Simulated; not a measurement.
# Sb2Bi2Cl2B4, r2SCAN: a self-consistent calculation at fixed positions

Program: an electronic-structure code (development build), plane waves with its own PAW datasets. The cell is a known structure type with other elements put in, at an estimated volume. It was generated, and needn't be a real material.

## Input

Lengths are in Å, energies in eV and positions fractional. Keys for the starting density, mixing and convergence are left out.

```yaml
crystal:
  lattice:
    - [-5.513402, 0.0, 0.0]
    - [0.0, -5.462452, 0.0]
    - [2.756701, 0.0, 6.087082]
  atoms:
    - { symbol: Sb, position: [0.385, 0.75, 0.77] }
    - { symbol: Sb, position: [0.615, 0.25, 0.23] }
    - { symbol: Bi, position: [0.09, 0.75, 0.18] }
    - { symbol: Bi, position: [0.91, 0.25, 0.82] }
    - { symbol: Cl, position: [0.75, 0.75, 0.5] }
    - { symbol: Cl, position: [0.25, 0.25, 0.5] }
    - { symbol: B, position: [0.75, 0.0, 0.0] }
    - { symbol: B, position: [0.25, 0.5, 0.0] }
    - { symbol: B, position: [0.25, 0.0, 0.0] }
    - { symbol: B, position: [0.75, 0.5, 0.0] }
kpoints:
  mp_grid: { grid: [4, 4, 3], shift: [0.5, 0.0, 0.5] }
magnetization:
  spin_polarized: false
scf:
  occupations: { method: fermi_dirac }
  lower_state_search: "off"
hamiltonian:
  pseudopotentials: { kind: paw }
  xc: r2scan
basis:
  ecutwfc: 500
```

## Result

- Free energy: -40604.5465 eV per cell, -4060.4546 eV per atom (its zero depends on the PAW datasets)
- Energy extrapolated to zero smearing: -40604.4796 eV per cell
- Valence electrons: 86
- k-points at the start of the run: 18
- Spin: not polarised

Electrons near each atom are the smooth valence density's integral over a sphere (radii in Å: Sb 1.40, Bi 1.40, Cl 1.28, B 1.15). The spheres may overlap, only waves up to 11 Å⁻¹ are summed, and the values aren't ionic charges.

| Atom | Electrons |
|---|---|
| Sb 1 | 13.10 |
| Sb 2 | 13.10 |
| Bi 3 | 13.20 |
| Bi 4 | 13.20 |
| Cl 5 | 6.21 |
| Cl 6 | 6.21 |
| B 7 | 2.77 |
| B 8 | 2.77 |
| B 9 | 2.77 |
| B 10 | 2.77 |

Long-wave Fourier components of the smooth valence density, as its integral over the cell times exp(-iG·r), in electrons:

| h k l | d, Å | Re | Im |
|---|---|---|---|
| 0 0 1 | 6.087 | 11.6 | 0.00 |
| 1 0 0 | 5.022 | 1.47 | 0.00 |
| 1 0 -1 | 5.022 | 1.47 | 0.00 |
| 0 1 1 | 4.066 | -3.05 | 0.00 |
| 0 1 -1 | 4.066 | 3.05 | 0.00 |
| 1 1 0 | 3.697 | 14.8 | 0.00 |
| 1 1 -1 | 3.697 | -14.8 | 0.00 |
| 1 -1 0 | 3.697 | -14.8 | 0.00 |
| 1 -1 -1 | 3.697 | 14.8 | 0.00 |
| 1 0 1 | 3.268 | 8.45 | 0.00 |
| 1 0 -2 | 3.268 | 8.45 | 0.00 |
| 0 0 2 | 3.043 | -14.8 | 0.00 |
| 1 1 1 | 2.805 | 34.7 | 0.00 |
| 1 1 -2 | 2.805 | -34.7 | 0.00 |

This state isn't known to be the ground state.
